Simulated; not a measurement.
# POH2, a composed functional: a self-consistent calculation at fixed positions

Program: an electronic-structure code (development build), plane waves with its own PAW datasets. The system is an isolated atom, molecule or cluster in a periodic box.

## Input

Lengths are in Å, energies in eV and positions fractional. Keys for the starting density, mixing and convergence are left out.

```yaml
crystal:
  lattice:
    - [11.582202, 0.0, 0.0]
    - [0.0, 10.27914, 0.0]
    - [0.0, 0.0, 11.679278]
  atoms:
    - { symbol: P, position: [0.486099775, 0.560180744, 0.539644087] }
    - { symbol: O, position: [0.403956997, 0.517748084, 0.410610411], spin: 1.0 }
    - { symbol: H, position: [0.48084436, 0.439819256, 0.589389589] }
    - { symbol: H, position: [0.596043003, 0.556556215, 0.480325541] }
kpoints:
  mp_grid: { grid: [1, 1, 1], shift: [0.0, 0.0, 0.0] }
magnetization:
  spin_polarized: true
scf:
  occupations: { method: fermi_dirac, width: 0.0144 }
hamiltonian:
  pseudopotentials: { kind: paw }
  xc:
    exchange: { pbe: { weight: 1.0, kappa: 0.876, mu: 0.2005 } }
    correlation: { pbe: { weight: 1.0, beta: 0.0889 } }
basis:
  ecutwfc: 420
```

## Result

- Free energy: -1344.4738 eV per cell, -336.1185 eV per atom (its zero depends on the PAW datasets)
- Energy extrapolated to zero smearing: -1344.4738 eV per cell
- Valence electrons: 13
- k-points at the start of the run: 1
- Spin: collinear
- Total spin moment of the cell: about 1.0 μB

Electrons near each atom are the smooth valence density's integral over a sphere (radii in Å: P 1.39, O 0.95, H 0.66). The spheres may overlap, only waves up to 11 Å⁻¹ are summed, and the values aren't ionic charges. The spin moments are the program's own, from other spheres that don't overlap.

| Atom | Electrons | Spin moment, μB |
|---|---|---|
| P 1 | 5.01 | 0.02 |
| O 2 | 5.37 | 0.60 |
| H 3 | 0.77 | 0.02 |
| H 4 | 0.71 | 0.03 |

Long-wave Fourier components of the smooth valence density, as its integral over the cell times exp(-iG·r), in electrons:

| h k l | d, Å | Re | Im |
|---|---|---|---|
| 0 0 1 | 11.679 | -11.2 | -1.78 |
| 1 0 0 | 11.582 | -11.2 | -3.47 |
| 0 1 0 | 10.279 | -11.8 | 2.30 |
| 1 0 1 | 8.224 | 8.08 | 4.01 |
| 1 0 -1 | 8.224 | 11.3 | 1.61 |
| 0 1 1 | 7.716 | 10.4 | -0.19 |
| 0 1 -1 | 7.716 | 10.0 | -3.93 |
| 1 1 0 | 7.688 | 10.4 | 1.30 |
| 1 -1 0 | 7.688 | 9.84 | 5.31 |
| 1 1 1 | 6.422 | -7.54 | -2.34 |
| 1 1 -1 | 6.422 | -10.4 | 0.58 |
| 1 -1 1 | 6.422 | -6.86 | -5.63 |
| 1 -1 -1 | 6.422 | -10.2 | -3.33 |
| 0 0 2 | 5.840 | 6.85 | 2.78 |

This state isn't known to be the ground state.
